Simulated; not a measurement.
# Li3In, PBE: a self-consistent calculation at fixed positions

Program: an electronic-structure code (development build), plane waves with its own PAW datasets. The cell is a crystal's, with a point defect. It was generated, and needn't be a real material.

## Input

Lengths are in Å, energies in eV and positions fractional. Keys for the starting density, mixing and convergence are left out.

```yaml
crystal:
  lattice:
    - [4.675086, 0.139699, 0.075248]
    - [-2.21656, 4.114389, -0.005589]
    - [-2.219347, 1.363176, 5.045581]
  atoms:
    - { symbol: Li, position: [0.969494, 0.004183, 0.988247] }
    - { symbol: Li, position: [0.427159, 0.640916, 0.215542] }
    - { symbol: Li, position: [0.597487, 0.392737, 0.808453] }
    - { symbol: In, position: [0.195869, 0.812129, 0.625722] }
kpoints:
  mp_grid: { grid: [5, 5, 4], shift: [0.0, 0.0, 0.0] }
magnetization:
  spin_polarized: false
scf:
  occupations: { method: fermi_dirac }
  lower_state_search: "off"
hamiltonian:
  pseudopotentials: { kind: paw }
  xc: pbe
basis:
  ecutwfc: 420
```

## Result

- Free energy: -6211.9436 eV per cell, -1552.9859 eV per atom (its zero depends on the PAW datasets)
- Energy extrapolated to zero smearing: -6211.9061 eV per cell
- Valence electrons: 22
- k-points at the start of the run: 51
- Spin: not polarised

Electrons near each atom are the smooth valence density's integral over a sphere (radii in Å: Li 1.40, In 1.40). The spheres may overlap, only waves up to 11 Å⁻¹ are summed, and the values aren't ionic charges.

| Atom | Electrons |
|---|---|
| Li 1 | 2.48 |
| Li 2 | 2.43 |
| Li 3 | 2.57 |
| In 4 | 11.36 |

Long-wave Fourier components of the smooth valence density, as its integral over the cell times exp(-iG·r), in electrons:

| h k l | d, Å | Re | Im |
|---|---|---|---|
| 0 0 1 | 5.070 | -3.71 | 7.52 |
| 1 0 0 | 4.067 | 1.60 | -8.17 |
| 0 1 0 | 4.015 | 2.71 | 8.89 |
| 1 -1 -1 | 3.829 | -0.99 | 8.98 |
| 0 1 1 | 3.684 | -4.31 | -3.57 |
| 1 0 -1 | 3.611 | -4.97 | 3.92 |
| 1 -1 0 | 3.553 | -3.54 | -5.28 |
| 1 0 1 | 2.862 | 2.22 | 7.19 |
| 0 1 -1 | 2.793 | 1.43 | -6.46 |
| 1 -1 -2 | 2.722 | 3.77 | -5.28 |
| 0 0 2 | 2.535 | -1.18 | -5.56 |
| 0 1 2 | 2.476 | 10.4 | -2.98 |
| 1 1 0 | 2.456 | 10.9 | -0.63 |
| 1 -1 1 | 2.440 | 10.9 | -0.03 |

This state isn't known to be the ground state.
